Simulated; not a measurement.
# Mn3ZnN, a composed functional: a self-consistent calculation at fixed positions

Program: an electronic-structure code (development build), plane waves with its own PAW datasets. The cell matches entry 1009051 of the Crystallography Open Database, at 0.991 times its volume per atom.

## Input

Lengths are in Å, energies in eV and positions fractional. Keys for the starting density, mixing and convergence are left out.

```yaml
crystal:
  lattice:
    - [3.890195, 0.0, 0.0]
    - [0.0, 3.890195, 0.0]
    - [0.0, 0.0, 3.890195]
  atoms:
    - { symbol: Mn, position: [0.0, 0.5, 0.5], spin: 4.5 }
    - { symbol: Mn, position: [0.5, 0.0, 0.5], spin: 4.5 }
    - { symbol: Mn, position: [0.5, 0.5, 0.0], spin: 4.5 }
    - { symbol: Zn, position: [0.0, 0.0, 0.0] }
    - { symbol: "N", position: [0.5, 0.5, 0.5] }
kpoints:
  mp_grid: { grid: [5, 5, 5], shift: [0, 0, 0] }
magnetization:
  spin_polarized: true
scf:
  occupations: { method: fermi_dirac }
hamiltonian:
  pseudopotentials: { kind: paw }
  xc: { exchange: pbe, correlation: pbe, exx: { coeff: 0.191 } }
basis:
  ecutwfc: 420
```

## Result

- Free energy: -15398.5437 eV per cell, -3079.7087 eV per atom (its zero depends on the PAW datasets)
- Energy extrapolated to zero smearing: -15398.5337 eV per cell
- Valence electrons: 62
- k-points at the start of the run: 10
- Spin: collinear
- Total spin moment of the cell: about 10.6 μB

Electrons near each atom are the smooth valence density's integral over a sphere (radii in Å: Mn 1.40, Zn 1.40, N 1.02). The spheres may overlap, only waves up to 11 Å⁻¹ are summed, and the values aren't ionic charges. The spin moments are the program's own, from other spheres that don't overlap.

| Atom | Electrons | Spin moment, μB |
|---|---|---|
| Mn 1 | 14.90 | 3.17 |
| Mn 2 | 14.90 | 3.17 |
| Mn 3 | 14.90 | 3.17 |
| Zn 4 | 11.54 | -0.20 |
| N 5 | 5.28 | -0.05 |

Long-wave Fourier components of the smooth valence density, as its integral over the cell times exp(-iG·r), in electrons:

| h k l | d, Å | Re | Im |
|---|---|---|---|
| 0 0 1 | 3.890 | -6.20 | 0.00 |
| 0 1 0 | 3.890 | -6.20 | 0.00 |
| 1 0 0 | 3.890 | -6.20 | 0.00 |
| 0 1 1 | 2.751 | 1.36 | 0.00 |
| 0 1 -1 | 2.751 | 1.36 | 0.00 |
| 1 0 1 | 2.751 | 1.36 | 0.00 |
| 1 0 -1 | 2.751 | 1.36 | 0.00 |
| 1 1 0 | 2.751 | 1.36 | 0.00 |
| 1 -1 0 | 2.751 | 1.36 | 0.00 |
| 1 1 1 | 2.246 | 29.6 | 0.00 |
| 1 1 -1 | 2.246 | 29.6 | 0.00 |
| 1 -1 1 | 2.246 | 29.6 | 0.00 |
| 1 -1 -1 | 2.246 | 29.6 | 0.00 |
| 0 0 2 | 1.945 | 30.1 | 0.00 |

This state isn't known to be the ground state.
